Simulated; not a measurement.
# H2Nb2V2O8, a composed functional: a self-consistent calculation at fixed positions

Program: an electronic-structure code (development build), plane waves with its own PAW datasets. The cell is a known structure type with other elements put in, then strained and with its atoms displaced. It was generated, and needn't be a real material.

## Input

Lengths are in Å, energies in eV and positions fractional. Keys for the starting density, mixing and convergence are left out.

```yaml
crystal:
  lattice:
    - [2.81429, 4.230343, 0.008801]
    - [2.785322, -4.211242, -0.015613]
    - [0.00752, -0.017771, -6.136063]
  atoms:
    - { symbol: H, position: [0.660151, 0.315449, 0.748676] }
    - { symbol: H, position: [0.316096, 0.677279, 0.27023] }
    - { symbol: Nb, position: [0.986132, 0.00738, 0.990838] }
    - { symbol: Nb, position: [0.990364, 0.983458, 0.49719] }
    - { symbol: V, position: [0.357201, 0.636521, 0.746801] }
    - { symbol: V, position: [0.630306, 0.339276, 0.257248] }
    - { symbol: O, position: [0.712276, 0.771918, 0.728238] }
    - { symbol: O, position: [0.275605, 0.249554, 0.234472] }
    - { symbol: O, position: [0.772181, 0.72217, 0.237929] }
    - { symbol: O, position: [0.245112, 0.276559, 0.727446] }
    - { symbol: O, position: [0.272344, 0.753334, 0.976398] }
    - { symbol: O, position: [0.744767, 0.255928, 0.479411] }
    - { symbol: O, position: [0.745748, 0.25168, 0.027516] }
    - { symbol: O, position: [0.260566, 0.744412, 0.520234] }
kpoints:
  mp_grid: { grid: [4, 4, 3], shift: [0.0, 0.5, 0.0] }
magnetization:
  spin_polarized: false
scf:
  occupations: { method: methfessel_paxton, width: 0.0258 }
  lower_state_search: "off"
hamiltonian:
  pseudopotentials: { kind: paw }
  xc:
    exchange: { pbe: { weight: 1.0, kappa: 1.128, mu: 0.213 } }
    correlation: pbe
basis:
  ecutwfc: 420
```

## Result

- Free energy: -19504.2184 eV per cell, -1393.1585 eV per atom (its zero depends on the PAW datasets)
- Energy extrapolated to zero smearing: -19504.2182 eV per cell
- Valence electrons: 102
- k-points at the start of the run: 24
- Spin: not polarised

Electrons near each atom are the smooth valence density's integral over a sphere (radii in Å: H 0.66, Nb 1.40, V 1.40, O 0.95). The spheres may overlap, only waves up to 11 Å⁻¹ are summed, and the values aren't ionic charges.

| Atom | Electrons |
|---|---|
| H 1 | 0.46 |
| H 2 | 0.45 |
| Nb 3 | 11.48 |
| Nb 4 | 11.60 |
| V 5 | 15.70 |
| V 6 | 15.45 |
| O 7 | 5.90 |
| O 8 | 5.83 |
| O 9 | 5.81 |
| O 10 | 5.84 |
| O 11 | 5.75 |
| O 12 | 5.83 |
| O 13 | 5.79 |
| O 14 | 5.80 |

Long-wave Fourier components of the smooth valence density, as its integral over the cell times exp(-iG·r), in electrons:

| h k l | d, Å | Re | Im |
|---|---|---|---|
| 0 0 1 | 6.136 | -1.48 | 0.25 |
| 1 0 0 | 4.681 | 2.04 | 0.75 |
| 0 1 0 | 4.652 | 4.55 | -0.48 |
| 1 -1 0 | 4.221 | 11.8 | 1.96 |
| 1 0 -1 | 3.724 | -15.8 | 0.29 |
| 1 0 1 | 3.720 | 16.2 | -0.18 |
| 0 1 1 | 3.716 | -16.0 | -1.17 |
| 0 1 -1 | 3.697 | 17.5 | -1.09 |
| 1 -1 -1 | 3.487 | 21.5 | 0.28 |
| 1 -1 1 | 3.468 | -22.1 | 2.13 |
| 0 0 2 | 3.068 | -4.57 | -2.73 |
| 1 1 0 | 2.800 | 29.0 | 3.11 |
| 1 0 -2 | 2.567 | 21.4 | 0.52 |
| 0 1 2 | 2.567 | 20.7 | 1.87 |

This state isn't known to be the ground state.
